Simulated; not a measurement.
# GeTe, PBE: a self-consistent calculation at fixed positions

Program: an electronic-structure code (development build), plane waves with its own PAW datasets. The cell is a known structure type with other elements put in, at an estimated volume. It was generated, and needn't be a real material.

## Input

Lengths are in Å, energies in eV and positions fractional. Keys for the starting density, mixing and convergence are left out.

```yaml
crystal:
  lattice:
    - [3.493318, 0.0, 0.0]
    - [0.0, 3.493318, 0.0]
    - [0.0, 0.0, 3.493318]
  atoms:
    - { symbol: Ge, position: [0.0, 0.0, 0.0] }
    - { symbol: Te, position: [0.5, 0.5, 0.5] }
kpoints:
  mp_grid: { grid: [5, 5, 5], shift: [0.0, 0.0, 0.0] }
magnetization:
  spin_polarized: false
scf:
  occupations: { method: fermi_dirac }
  lower_state_search: "off"
hamiltonian:
  pseudopotentials: { kind: paw }
  xc: pbe
basis:
  ecutwfc: 420
```

## Result

- Free energy: -11274.1755 eV per cell, -5637.0877 eV per atom (its zero depends on the PAW datasets)
- Energy extrapolated to zero smearing: -11274.1471 eV per cell
- Valence electrons: 30
- k-points at the start of the run: 10
- Spin: not polarised

Electrons near each atom are the smooth valence density's integral over a sphere (radii in Å: Ge 1.40, Te 1.40). The spheres may overlap, only waves up to 11 Å⁻¹ are summed, and the values aren't ionic charges.

| Atom | Electrons |
|---|---|
| Ge 1 | 12.66 |
| Te 2 | 14.06 |

Long-wave Fourier components of the smooth valence density, as the integral over the cell of the density times exp(-iG·r), in electrons:

| h k l | d, Å | Re | Im |
|---|---|---|---|
| 0 0 1 | 3.493 | -0.17 | 0.00 |
| 0 1 0 | 3.493 | -0.17 | 0.00 |
| 1 0 0 | 3.493 | -0.17 | 0.00 |
| 0 1 1 | 2.470 | 16.2 | 0.00 |
| 0 1 -1 | 2.470 | 16.2 | 0.00 |
| 1 0 1 | 2.470 | 16.2 | 0.00 |
| 1 0 -1 | 2.470 | 16.2 | 0.00 |
| 1 1 0 | 2.470 | 16.2 | 0.00 |
| 1 -1 0 | 2.470 | 16.2 | 0.00 |
| 1 1 1 | 2.017 | 1.29 | 0.00 |
| 1 1 -1 | 2.017 | 1.29 | 0.00 |
| 1 -1 1 | 2.017 | 1.29 | 0.00 |
| 1 -1 -1 | 2.017 | 1.29 | 0.00 |
| 0 0 2 | 1.747 | 11.4 | 0.00 |

This state isn't known to be the ground state.
